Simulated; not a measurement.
# Yb4Te4, r2SCAN: a self-consistent calculation at fixed positions

Program: an electronic-structure code (development build), plane waves with its own PAW datasets. The cell is strained, with displaced atoms. It was generated, and needn't be a real material.

## Input

Lengths are in Å, energies in eV and positions fractional. Keys for the starting density, mixing and convergence are left out.

```yaml
crystal:
  lattice:
    - [-6.393172, 0.028993, 0.0946]
    - [-0.0946, 0.116705, 6.161891]
    - [3.214893, 6.239048, -3.01154]
  atoms:
    - { symbol: Yb, position: [0.019647, 0.990108, 0.981485] }
    - { symbol: Yb, position: [0.429075, 0.471671, 0.972251] }
    - { symbol: Yb, position: [0.753834, 0.250834, 0.526851] }
    - { symbol: Yb, position: [0.281474, 0.756867, 0.517984] }
    - { symbol: Te, position: [0.725604, 0.727068, 0.479905] }
    - { symbol: Te, position: [0.247677, 0.2476, 0.497089] }
    - { symbol: Te, position: [0.984312, 0.474533, 0.968953] }
    - { symbol: Te, position: [0.497645, 0.989607, 0.981781] }
kpoints:
  mp_grid: { grid: [3, 3, 3], shift: [0.5, 0.0, 0.0] }
magnetization:
  spin_polarized: false
scf:
  occupations: { method: fermi_dirac }
  lower_state_search: standard
hamiltonian:
  pseudopotentials: { kind: paw }
  xc: r2scan
basis:
  ecutwfc: 500
```

## Result

- Free energy: -83216.4123 eV per cell, -10402.0515 eV per atom (its zero depends on the PAW datasets)
- Energy extrapolated to zero smearing: -83216.3159 eV per cell
- Valence electrons: 160
- k-points at the start of the run: 14
- Spin: not polarised

Electrons near each atom are the smooth valence density's integral over a sphere (radii in Å: Yb 1.40, Te 1.40). The spheres may overlap, only waves up to 11 Å⁻¹ are summed, and the values aren't ionic charges.

| Atom | Electrons |
|---|---|
| Yb 1 | 22.03 |
| Yb 2 | 22.09 |
| Yb 3 | 22.08 |
| Yb 4 | 22.06 |
| Te 5 | 14.29 |
| Te 6 | 14.30 |
| Te 7 | 14.36 |
| Te 8 | 14.30 |

Long-wave Fourier components of the smooth valence density, as the integral over the cell of the density times exp(-iG·r), in electrons:

| h k l | d, Å | Re | Im |
|---|---|---|---|
| 0 0 1 | 6.308 | -0.28 | 14.6 |
| 1 0 0 | 5.720 | -3.72 | -10.3 |
| 1 0 -1 | 5.682 | 5.41 | -10.5 |
| 0 1 0 | 5.616 | -0.52 | -3.87 |
| 0 1 -1 | 5.454 | -1.71 | -1.63 |
| 1 1 -1 | 4.502 | -2.09 | 6.79 |
| 1 -1 0 | 4.369 | -0.77 | 6.46 |
| 1 1 0 | 3.723 | 25.6 | -2.72 |
| 1 -1 -1 | 3.627 | 28.2 | 4.36 |
| 1 1 -2 | 3.608 | 26.7 | 7.58 |
| 1 -1 1 | 3.557 | 26.2 | -5.48 |
| 0 1 1 | 3.534 | 4.16 | -4.53 |
| 1 0 1 | 3.527 | 7.69 | -9.00 |
| 1 0 -2 | 3.500 | -5.48 | -9.74 |

This state isn't known to be the ground state.
